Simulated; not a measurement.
# Be2Te, PBE0 with spin-orbit coupling: a self-consistent calculation at fixed positions

Program: an electronic-structure code (development build), plane waves with its own PAW datasets. The cell is a crystal's, with a point defect. It was generated, and needn't be a real material.

## Input

Lengths are in Å, energies in eV and positions fractional. Keys for the starting density, mixing and convergence are left out.

```yaml
crystal:
  lattice:
    - [-2.722015, 5.633177, 2.776657]
    - [2.791603, 0.109086, 2.628074]
    - [2.790861, 2.796098, 0.109828]
  atoms:
    - { symbol: Be, position: [0.988029, 0.99861, 0.968547] }
    - { symbol: Be, position: [0.488522, 0.524408, 0.037952] }
    - { symbol: Te, position: [0.630369, 0.874606, 0.310386] }
kpoints:
  mp_grid: { grid: [2, 4, 4], shift: [0, 0, 0] }
magnetization:
  noncollinear: true
  spin_orbit: true
scf:
  occupations: { method: fermi_dirac }
hamiltonian:
  pseudopotentials: { kind: paw_fr }
  xc: pbe0
basis:
  ecutwfc: 420
```

## Result

The hybrid ran on the mesh above. Its free energy and density were then corrected to a 3×6×6 mesh, by adding the change that a PBE run showed between the two meshes.

- Free energy: -7164.1184 eV per cell, -2388.0395 eV per atom (its zero depends on the PAW datasets)
- Valence electrons: 20
- k-points at the start of the run: 20
- Spin: spinor wavefunctions, with every site's spin moment under 0.01 μB

Electrons near each atom are the smooth valence density's integral over a sphere (radii in Å: Be 1.31, Te 1.40). The spheres may overlap, only waves up to 11 Å⁻¹ are summed, and the values aren't ionic charges.

| Atom | Electrons |
|---|---|
| Be 1 | 1.26 |
| Be 2 | 1.77 |
| Te 3 | 14.37 |

Long-wave Fourier components of the smooth valence density, as its integral over the cell times exp(-iG·r), in electrons:

| h k l | d, Å | Re | Im |
|---|---|---|---|
| 1 0 0 | 6.365 | -9.51 | 10.1 |
| 0 1 1 | 3.370 | 4.06 | -9.15 |
| 1 0 1 | 3.268 | 9.29 | 3.97 |
| 1 1 1 | 3.236 | 5.08 | 9.16 |
| 2 0 0 | 3.183 | 0.32 | -9.87 |
| 0 1 0 | 3.128 | 6.77 | 7.02 |
| 1 -1 0 | 3.066 | 1.25 | 9.70 |
| 0 0 1 | 3.062 | -2.68 | -8.92 |
| 2 0 1 | 2.774 | -7.31 | 3.86 |
| 1 -1 -1 | 2.773 | -7.64 | -2.88 |
| 1 1 0 | 2.606 | -7.75 | 0.23 |
| 2 1 1 | 2.563 | -7.69 | -2.37 |
| 2 -1 0 | 2.500 | -6.10 | -5.01 |
| 1 0 -1 | 2.432 | -3.44 | -6.75 |

This state isn't known to be the ground state.
